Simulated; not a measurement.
# As4Ce6, LDA: a self-consistent calculation at fixed positions

Program: an electronic-structure code (development build), plane waves with its own PAW datasets. The cell is a known structure type with other elements put in, at an estimated volume. It was generated, and needn't be a real material.

## Input

Lengths are in Å, energies in eV and positions fractional. Keys for the starting density, mixing and convergence are left out.

```yaml
crystal:
  lattice:
    - [8.343769, 0.0, 0.0]
    - [0.0, 8.343769, 0.0]
    - [0.0, 0.0, 4.045056]
  atoms:
    - { symbol: As, position: [0.63399, 0.13399, 0.0] }
    - { symbol: As, position: [0.86601, 0.63399, 0.0] }
    - { symbol: As, position: [0.36601, 0.86601, 0.0] }
    - { symbol: As, position: [0.13399, 0.36601, 0.0] }
    - { symbol: Ce, position: [0.0, 0.0, 0.0] }
    - { symbol: Ce, position: [0.5, 0.5, 0.0] }
    - { symbol: Ce, position: [0.16226, 0.66226, 0.5] }
    - { symbol: Ce, position: [0.33774, 0.16226, 0.5] }
    - { symbol: Ce, position: [0.83774, 0.33774, 0.5] }
    - { symbol: Ce, position: [0.66226, 0.83774, 0.5] }
kpoints:
  mp_grid: { grid: [2, 2, 5], shift: [0.5, 0.5, 0.0] }
magnetization:
  spin_polarized: false
scf:
  occupations: { method: fermi_dirac }
  lower_state_search: "off"
hamiltonian:
  pseudopotentials: { kind: paw }
  xc: lda
basis:
  ecutwfc: 420
```

## Result

- Free energy: -57489.1260 eV per cell, -5748.9126 eV per atom (its zero depends on the PAW datasets)
- Energy extrapolated to zero smearing: -57488.3786 eV per cell
- Valence electrons: 132
- k-points at the start of the run: 3
- Spin: not polarised

Electrons near each atom are the smooth valence density's integral over a sphere (radii in Å: As 1.40, Ce 1.40). The spheres may overlap, only waves up to 11 Å⁻¹ are summed, and the values aren't ionic charges.

| Atom | Electrons |
|---|---|
| As 1 | 14.07 |
| As 2 | 14.07 |
| As 3 | 14.07 |
| As 4 | 14.07 |
| Ce 5 | 9.32 |
| Ce 6 | 9.32 |
| Ce 7 | 9.30 |
| Ce 8 | 9.30 |
| Ce 9 | 9.30 |
| Ce 10 | 9.30 |

Long-wave Fourier components of the smooth valence density, as its integral over the cell times exp(-iG·r), in electrons:

| h k l | d, Å | Re | Im |
|---|---|---|---|
| 1 1 0 | 5.900 | -15.5 | 0.00 |
| 1 -1 0 | 5.900 | -15.5 | 0.00 |
| 0 2 0 | 4.172 | -4.13 | 0.00 |
| 2 0 0 | 4.172 | -4.13 | 0.00 |
| 0 0 1 | 4.045 | 33.9 | 0.00 |
| 1 2 0 | 3.731 | 15.1 | 0.00 |
| 1 -2 0 | 3.731 | -15.1 | 0.00 |
| 2 1 0 | 3.731 | -15.1 | 0.00 |
| 2 -1 0 | 3.731 | 15.1 | 0.00 |
| 1 1 1 | 3.336 | -2.52 | 0.00 |
| 1 1 -1 | 3.336 | -2.52 | 0.00 |
| 1 -1 1 | 3.336 | -2.52 | 0.00 |
| 1 -1 -1 | 3.336 | -2.52 | 0.00 |
| 2 2 0 | 2.950 | 12.9 | 0.00 |

This state isn't known to be the ground state.
